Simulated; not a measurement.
# Nd2Br2I2, r2SCAN: a self-consistent calculation at fixed positions

Program: an electronic-structure code (development build), plane waves with its own PAW datasets. The cell is a known structure type with other elements put in, at an estimated volume. It was generated, and needn't be a real material.

## Input

Lengths are in Å, energies in eV and positions fractional. Keys for the starting density, mixing and convergence are left out.

```yaml
crystal:
  lattice:
    - [4.258704, 0.0, 0.0]
    - [0.0, 4.258704, 0.0]
    - [0.0, 0.0, 9.797259]
  atoms:
    - { symbol: Nd, position: [0.0, 0.5, 0.12] }
    - { symbol: Nd, position: [0.5, 0.0, 0.88] }
    - { symbol: Br, position: [0.0, 0.0, 0.0] }
    - { symbol: Br, position: [0.5, 0.5, 0.0] }
    - { symbol: I, position: [0.0, 0.5, 0.675] }
    - { symbol: I, position: [0.5, 0.0, 0.325] }
kpoints:
  mp_grid: { grid: [4, 4, 2], shift: [0.5, 0.5, 0.0] }
magnetization:
  spin_polarized: false
scf:
  occupations: { method: fermi_dirac }
  lower_state_search: standard
hamiltonian:
  pseudopotentials: { kind: paw }
  xc: r2scan
basis:
  ecutwfc: 500
```

## Result

- Free energy: -35327.9116 eV per cell, -5887.9853 eV per atom (its zero depends on the PAW datasets)
- Energy extrapolated to zero smearing: -35327.6331 eV per cell
- Valence electrons: 76
- k-points at the start of the run: 16 (the crystal's symmetry wasn't imposed)
- Spin: not polarised

Electrons near each atom are the smooth valence density's integral over a sphere (radii in Å: Nd 1.40, Br 1.40, I 1.40). The spheres may overlap, only waves up to 11 Å⁻¹ are summed, and the values aren't ionic charges.

| Atom | Electrons |
|---|---|
| Nd 1 | 12.21 |
| Nd 2 | 12.21 |
| Br 3 | 7.05 |
| Br 4 | 7.05 |
| I 5 | 15.09 |
| I 6 | 15.09 |

Long-wave Fourier components of the smooth valence density, as its integral over the cell times exp(-iG·r), in electrons:

| h k l | d, Å | Re | Im |
|---|---|---|---|
| 0 0 1 | 9.797 | 16.9 | 0.00 |
| 0 0 2 | 4.899 | -4.61 | 0.00 |
| 0 1 1 | 3.906 | 0.00 | -10.2 |
| 0 1 -1 | 3.906 | 0.00 | 10.2 |
| 1 0 1 | 3.906 | -0.02 | 10.2 |
| 1 0 -1 | 3.906 | 0.02 | -10.2 |
| 0 0 3 | 3.266 | 18.9 | 0.00 |
| 0 1 2 | 3.214 | 0.00 | 31.7 |
| 0 1 -2 | 3.214 | 0.00 | -31.7 |
| 1 0 2 | 3.214 | -0.03 | -31.7 |
| 1 0 -2 | 3.214 | 0.03 | 31.7 |
| 1 1 0 | 3.011 | -27.7 | 0.03 |
| 1 -1 0 | 3.011 | -27.7 | 0.03 |
| 1 1 1 | 2.878 | 4.87 | 0.02 |

This state isn't known to be the ground state.
